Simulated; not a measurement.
# Pd2, a composed functional: a self-consistent calculation at fixed positions

Program: an electronic-structure code (development build), plane waves with its own PAW datasets. The cell is a known structure type with other elements put in, at an estimated volume. It was generated, and needn't be a real material.

## Input

Lengths are in Å, energies in eV and positions fractional. Keys for the starting density, mixing and convergence are left out.

```yaml
crystal:
  lattice:
    - [1.877254, 1.877254, 3.754508]
    - [3.754508, 1.877254, 1.877254]
    - [1.877254, 3.754508, 1.877254]
  atoms:
    - { symbol: Pd, position: [0.0, 0.0, 0.0], spin: 1.0 }
    - { symbol: Pd, position: [0.5, 0.5, 0.5], spin: -1.0 }
kpoints:
  mp_grid: { grid: [8, 8, 8], shift: [0.0, 0.0, 0.0] }
magnetization:
  spin_polarized: true
scf:
  occupations: { method: cold, width: 0.0926 }
hamiltonian:
  pseudopotentials: { kind: paw }
  xc: { exchange: r2scan, correlation: pbe }
basis:
  ecutwfc: 500
```

## Result

- Free energy: -13970.4538 eV per cell, -6985.2269 eV per atom (its zero depends on the PAW datasets)
- Energy extrapolated to zero smearing: -13970.4534 eV per cell
- Valence electrons: 36
- k-points at the start of the run: 65
- Spin: collinear
- Total spin moment of the cell: about -0.5 μB

Electrons near each atom are the smooth valence density's integral over a sphere (radii in Å: Pd 1.40). The spheres may overlap, only waves up to 11 Å⁻¹ are summed, and the values aren't ionic charges. The spin moments are the program's own, from other spheres that don't overlap.

| Atom | Electrons | Spin moment, μB |
|---|---|---|
| Pd 1 | 17.64 | -0.24 |
| Pd 2 | 17.64 | -0.24 |

Long-wave Fourier components of the smooth valence density, as its integral over the cell times exp(-iG·r), in electrons:

| h k l | d, Å | Re | Im |
|---|---|---|---|
| 0 1 1 | 2.168 | 16.6 | 0.00 |
| 1 0 1 | 2.168 | 16.6 | 0.00 |
| 1 1 0 | 2.168 | 16.6 | 0.00 |
| 2 2 2 | 2.168 | 16.6 | 0.00 |
| 1 2 1 | 1.877 | 13.4 | 0.00 |
| 1 1 2 | 1.877 | 13.4 | 0.00 |
| 2 1 1 | 1.877 | 13.4 | 0.00 |
| 0 1 -1 | 1.327 | 5.94 | 0.00 |
| 1 -1 0 | 1.327 | 5.94 | 0.00 |
| 2 3 3 | 1.327 | 5.94 | 0.00 |
| 3 2 3 | 1.327 | 5.94 | 0.00 |
| 3 3 2 | 1.327 | 5.94 | 0.00 |
| 1 0 -1 | 1.327 | 5.94 | 0.00 |
| 0 2 0 | 1.132 | 3.12 | 0.00 |

This state isn't known to be the ground state.
